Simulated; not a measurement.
# MgLiSnSc, PBE: a self-consistent calculation at fixed positions

Program: an electronic-structure code (development build), plane waves with its own PAW datasets. The cell is a known structure type with other elements put in, then strained and with its atoms displaced. It was generated, and needn't be a real material.

## Input

Lengths are in Å, energies in eV and positions fractional. Keys for the starting density, mixing and convergence are left out.

```yaml
crystal:
  lattice:
    - [-0.038928, 3.275811, 3.365954]
    - [3.306838, -0.056792, 3.383819]
    - [3.255384, 3.242222, -0.005339]
  atoms:
    - { symbol: Mg, position: [0.560554, 0.487236, 0.464006] }
    - { symbol: Li, position: [0.751922, 0.771591, 0.692639] }
    - { symbol: Sn, position: [0.057966, 0.027606, 0.941767] }
    - { symbol: Sc, position: [0.243458, 0.288304, 0.209689] }
kpoints:
  mp_grid: { grid: [5, 5, 5], shift: [0.0, 0.0, 0.0] }
magnetization:
  spin_polarized: false
scf:
  occupations: { method: fermi_dirac }
  lower_state_search: "off"
hamiltonian:
  pseudopotentials: { kind: paw }
  xc: pbe
basis:
  ecutwfc: 420
```

## Result

- Free energy: -10289.1570 eV per cell, -2572.2892 eV per atom (its zero depends on the PAW datasets)
- Energy extrapolated to zero smearing: -10289.1247 eV per cell
- Valence electrons: 38
- k-points at the start of the run: 63
- Spin: not polarised

Electrons near each atom are the smooth valence density's integral over a sphere (radii in Å: Mg 1.40, Li 1.40, Sn 1.40, Sc 1.40). The spheres may overlap, only waves up to 11 Å⁻¹ are summed, and the values aren't ionic charges.

| Atom | Electrons |
|---|---|
| Mg 1 | 9.11 |
| Li 2 | 2.89 |
| Sn 3 | 12.47 |
| Sc 4 | 9.75 |

Long-wave Fourier components of the smooth valence density, as its integral over the cell times exp(-iG·r), in electrons:

| h k l | d, Å | Re | Im |
|---|---|---|---|
| 0 1 0 | 3.884 | 0.36 | -7.63 |
| 1 0 0 | 3.857 | 2.29 | -6.04 |
| 0 0 1 | 3.803 | 2.63 | -3.56 |
| 1 1 1 | 3.795 | 1.86 | 4.35 |
| 1 1 0 | 3.377 | 6.06 | -5.20 |
| 0 1 1 | 3.300 | 6.98 | 3.42 |
| 1 0 1 | 3.286 | 7.75 | -3.82 |
| 1 2 1 | 2.365 | 18.8 | -2.93 |
| 0 1 -1 | 2.364 | 17.6 | -7.35 |
| 1 -1 0 | 2.361 | 18.4 | -2.42 |
| 1 0 -1 | 2.356 | 16.3 | -9.48 |
| 2 1 1 | 2.347 | 17.6 | -5.21 |
| 1 1 2 | 2.297 | 18.1 | 4.45 |
| 1 2 0 | 2.038 | -0.32 | 0.22 |

This state isn't known to be the ground state.
